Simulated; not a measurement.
# Pt4In2Sr4, r2SCAN: a self-consistent calculation at fixed positions

Program: an electronic-structure code (development build), plane waves with its own PAW datasets. The cell is a known structure type with other elements put in, at an estimated volume, with no exact symmetry. It was generated, and needn't be a real material.

## Input

Lengths are in Å, energies in eV and positions fractional. Keys for the starting density, mixing and convergence are left out.

```yaml
crystal:
  lattice:
    - [5.18606362, 3.06255092, -0.00236526]
    - [5.15419968, -3.0079295, 0.02775013]
    - [1.88508587, 0.05071082, -8.2785054]
  atoms:
    - { symbol: Pt, position: [0.310033, 0.938532, 0.011844] }
    - { symbol: Pt, position: [0.967213, 0.695191, 0.523891] }
    - { symbol: Pt, position: [0.694876, 0.995773, 0.015297] }
    - { symbol: Pt, position: [0.978431, 0.295447, 0.50973] }
    - { symbol: In, position: [0.106068, 0.9223, 0.744558] }
    - { symbol: In, position: [0.877192, 0.144318, 0.22166] }
    - { symbol: Sr, position: [0.52593, 0.231934, 0.645229] }
    - { symbol: Sr, position: [0.810508, 0.521233, 0.881265] }
    - { symbol: Sr, position: [0.512424, 0.771669, 0.342586] }
    - { symbol: Sr, position: [0.232939, 0.51237, 0.171795] }
kpoints:
  mp_grid: { grid: [4, 4, 2], shift: [0.5, 0.5, 0.5] }
magnetization:
  spin_polarized: false
scf:
  occupations: { method: fermi_dirac, width: 0.0484 }
  lower_state_search: "off"
hamiltonian:
  pseudopotentials: { kind: paw }
  xc: r2scan
basis:
  ecutwfc: 500
```

## Result

- Free energy: -75598.6378 eV per cell, -7559.8638 eV per atom (its zero depends on the PAW datasets)
- Energy extrapolated to zero smearing: -75598.6201 eV per cell
- Valence electrons: 138
- k-points at the start of the run: 16
- Spin: not polarised

Electrons near each atom are the smooth valence density's integral over a sphere (radii in Å: Pt 1.40, In 1.40, Sr 1.40). The spheres may overlap, only waves up to 11 Å⁻¹ are summed, and the values aren't ionic charges.

| Atom | Electrons |
|---|---|
| Pt 1 | 17.11 |
| Pt 2 | 17.07 |
| Pt 3 | 17.07 |
| Pt 4 | 17.15 |
| In 5 | 11.54 |
| In 6 | 11.55 |
| Sr 7 | 8.06 |
| Sr 8 | 8.10 |
| Sr 9 | 8.07 |
| Sr 10 | 8.09 |

Long-wave Fourier components of the smooth valence density, as its integral over the cell times exp(-iG·r), in electrons:

| h k l | d, Å | Re | Im |
|---|---|---|---|
| 0 0 1 | 8.283 | 2.21 | -1.33 |
| 1 0 0 | 5.220 | 24.1 | 7.55 |
| 0 1 0 | 5.183 | 23.1 | 4.07 |
| 1 1 0 | 5.044 | 0.39 | -5.32 |
| 1 1 1 | 4.802 | 2.81 | -2.16 |
| 1 0 1 | 4.681 | -25.6 | 3.31 |
| 0 1 1 | 4.615 | 25.9 | 6.69 |
| 0 1 -1 | 4.201 | 30.0 | 5.18 |
| 1 0 -1 | 4.191 | -29.0 | -8.54 |
| 0 0 2 | 4.141 | 28.4 | -13.8 |
| 1 1 -1 | 3.941 | 4.90 | 0.57 |
| 1 1 2 | 3.613 | -7.48 | -7.65 |
| 1 0 2 | 3.456 | 0.06 | 2.37 |
| 0 1 2 | 3.414 | -4.07 | 0.19 |

This state isn't known to be the ground state.
